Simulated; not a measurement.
# Si4Tm2, r2SCAN: a self-consistent calculation at fixed positions

Program: an electronic-structure code (development build), plane waves with its own PAW datasets. The cell is strained, with displaced atoms. It was generated, and needn't be a real material.

## Input

Lengths are in Å, energies in eV and positions fractional. Keys for the starting density, mixing and convergence are left out.

```yaml
crystal:
  lattice:
    - [5.372095, 3.108052, 0.087534]
    - [-1.878734, 3.260533, 0.021374]
    - [0.035712, 0.047263, 3.916186]
  atoms:
    - { symbol: Si, position: [0.164061, 0.535856, 0.516257] }
    - { symbol: Si, position: [0.643827, 0.978332, 0.509894] }
    - { symbol: Si, position: [0.335256, 0.027127, 0.487756] }
    - { symbol: Si, position: [0.830396, 0.500336, 0.486003] }
    - { symbol: Tm, position: [0.989233, 0.018793, 0.998886] }
    - { symbol: Tm, position: [0.501952, 0.47496, 0.98791] }
kpoints:
  mp_grid: { grid: [3, 5, 5], shift: [0.0, 0.0, 0.5] }
magnetization:
  spin_polarized: false
scf:
  occupations: { method: fermi_dirac }
  lower_state_search: standard
hamiltonian:
  pseudopotentials: { kind: paw }
  xc: r2scan
basis:
  ecutwfc: 500
```

## Result

- Free energy: -28401.0315 eV per cell, -4733.5053 eV per atom (its zero depends on the PAW datasets)
- Energy extrapolated to zero smearing: -28400.8042 eV per cell
- Valence electrons: 62
- k-points at the start of the run: 38
- Spin: not polarised

Electrons near each atom are the smooth valence density's integral over a sphere (radii in Å: Si 1.40, Tm 1.40). The spheres may overlap, only waves up to 11 Å⁻¹ are summed, and the values aren't ionic charges.

| Atom | Electrons |
|---|---|
| Si 1 | 4.22 |
| Si 2 | 4.37 |
| Si 3 | 4.42 |
| Si 4 | 4.21 |
| Tm 5 | 21.19 |
| Tm 6 | 21.25 |

Long-wave Fourier components of the smooth valence density, as its integral over the cell times exp(-iG·r), in electrons:

| h k l | d, Å | Re | Im |
|---|---|---|---|
| 1 0 0 | 6.205 | -0.46 | 1.49 |
| 0 0 1 | 3.915 | 28.3 | 1.51 |
| 0 1 0 | 3.763 | 0.10 | -4.53 |
| 1 0 1 | 3.353 | 0.28 | 0.28 |
| 1 0 -1 | 3.270 | 0.17 | 2.55 |
| 1 1 0 | 3.220 | 29.7 | 1.57 |
| 1 -1 0 | 3.215 | 29.5 | -0.08 |
| 2 0 0 | 3.102 | 29.9 | 1.62 |
| 0 1 1 | 2.729 | 0.24 | -5.32 |
| 0 1 -1 | 2.697 | -0.07 | -3.20 |
| 1 1 1 | 2.517 | 29.0 | 2.49 |
| 1 -1 1 | 2.490 | 28.6 | 1.49 |
| 1 -1 -1 | 2.479 | 28.5 | -0.76 |
| 2 0 1 | 2.465 | 28.6 | 2.75 |

This state isn't known to be the ground state.
